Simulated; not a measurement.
# CsZrFe4O8, r2SCAN: a self-consistent calculation at fixed positions

Program: an electronic-structure code (development build), plane waves with its own PAW datasets. The cell is a slab in vacuum. It was generated, and needn't be a real material.

## Input

Lengths are in Å, energies in eV and positions fractional. Keys for the starting density, mixing and convergence are left out.

```yaml
crystal:
  lattice:
    - [5.357158, 0.0, 0.0]
    - [3.073256, 8.653219, 0.0]
    - [0.0, 0.0, 20.04542154]
  atoms:
    - { symbol: Cs, position: [0.726623, 0.796689, 0.56101189] }
    - { symbol: Zr, position: [0.903495, 0.430634, 0.45922492] }
    - { symbol: Fe, position: [0.535831, 0.140753, 0.47281952], spin: 4.0 }
    - { symbol: Fe, position: [0.315154, 0.548684, 0.57596302], spin: 4.0 }
    - { symbol: Fe, position: [0.255178, 0.693606, 0.44148618], spin: 4.0 }
    - { symbol: Fe, position: [0.079336, 0.059282, 0.53881169], spin: 4.0 }
    - { symbol: O, position: [0.621127, 0.982334, 0.43141616] }
    - { symbol: O, position: [0.14811, 0.872345, 0.49617238] }
    - { symbol: O, position: [0.286989, 0.29108, 0.42403698] }
    - { symbol: O, position: [0.350528, 0.11879, 0.55440697] }
    - { symbol: O, position: [0.827297, 0.199671, 0.48819427] }
    - { symbol: O, position: [0.038365, 0.480066, 0.55533987] }
    - { symbol: O, position: [0.488109, 0.56106, 0.49939948] }
    - { symbol: O, position: [0.967719, 0.640641, 0.43496534] }
kpoints:
  mp_grid: { grid: [4, 2, 1], shift: [0.0, 0.5, 0.0] }
magnetization:
  spin_polarized: true
scf:
  occupations: { method: fermi_dirac }
hamiltonian:
  pseudopotentials: { kind: paw }
  xc: r2scan
efield:
  axis: 3
  dipole_correction: true
basis:
  ecutwfc: 500
```

## Result

- Free energy: -32369.8012 eV per cell, -2312.1287 eV per atom (its zero depends on the PAW datasets)
- Energy extrapolated to zero smearing: -32369.7116 eV per cell
- Valence electrons: 133
- k-points at the start of the run: 4
- Spin: collinear
- Total spin moment of the cell: about -0.5 μB

Electrons near each atom are the smooth valence density's integral over a sphere (radii in Å: Cs 1.40, Zr 1.40, Fe 1.40, O 0.95). The spheres may overlap, only waves up to 11 Å⁻¹ are summed, and the values aren't ionic charges. The spin moments are the program's own, from other spheres that don't overlap.

| Atom | Electrons | Spin moment, μB |
|---|---|---|
| Cs 1 | 6.73 | -0.01 |
| Zr 2 | 9.82 | 0.02 |
| Fe 3 | 17.07 | 2.61 |
| Fe 4 | 15.70 | -3.02 |
| Fe 5 | 16.12 | 3.19 |
| Fe 6 | 16.36 | -3.17 |
| O 7 | 5.66 | 0.23 |
| O 8 | 5.68 | -0.05 |
| O 9 | 5.64 | 0.12 |
| O 10 | 5.70 | -0.13 |
| O 11 | 5.75 | -0.05 |
| O 12 | 5.66 | -0.15 |
| O 13 | 5.78 | 0.00 |
| O 14 | 5.71 | 0.16 |

Long-wave Fourier components of the smooth valence density, as its integral over the cell times exp(-iG·r), in electrons:

| h k l | d, Å | Re | Im |
|---|---|---|---|
| 0 0 1 | 20.045 | -125 | -1.27 |
| 0 0 2 | 10.023 | 102 | 2.85 |
| 0 1 0 | 8.653 | -3.71 | -0.09 |
| 0 1 1 | 7.945 | 1.44 | 0.16 |
| 0 1 -1 | 7.945 | 2.76 | 2.04 |
| 0 0 3 | 6.682 | -69.6 | -4.80 |
| 0 1 2 | 6.550 | 2.95 | -2.70 |
| 0 1 -2 | 6.550 | 1.47 | -4.87 |
| 0 1 3 | 5.289 | -7.90 | 7.32 |
| 0 1 -3 | 5.289 | -7.84 | 7.23 |
| 1 1 0 | 5.180 | 5.64 | 15.8 |
| 1 0 0 | 5.048 | 1.80 | -25.5 |
| 1 1 1 | 5.015 | -2.90 | -10.6 |
| 1 1 -1 | 5.015 | -9.70 | -16.9 |

This state isn't known to be the ground state.
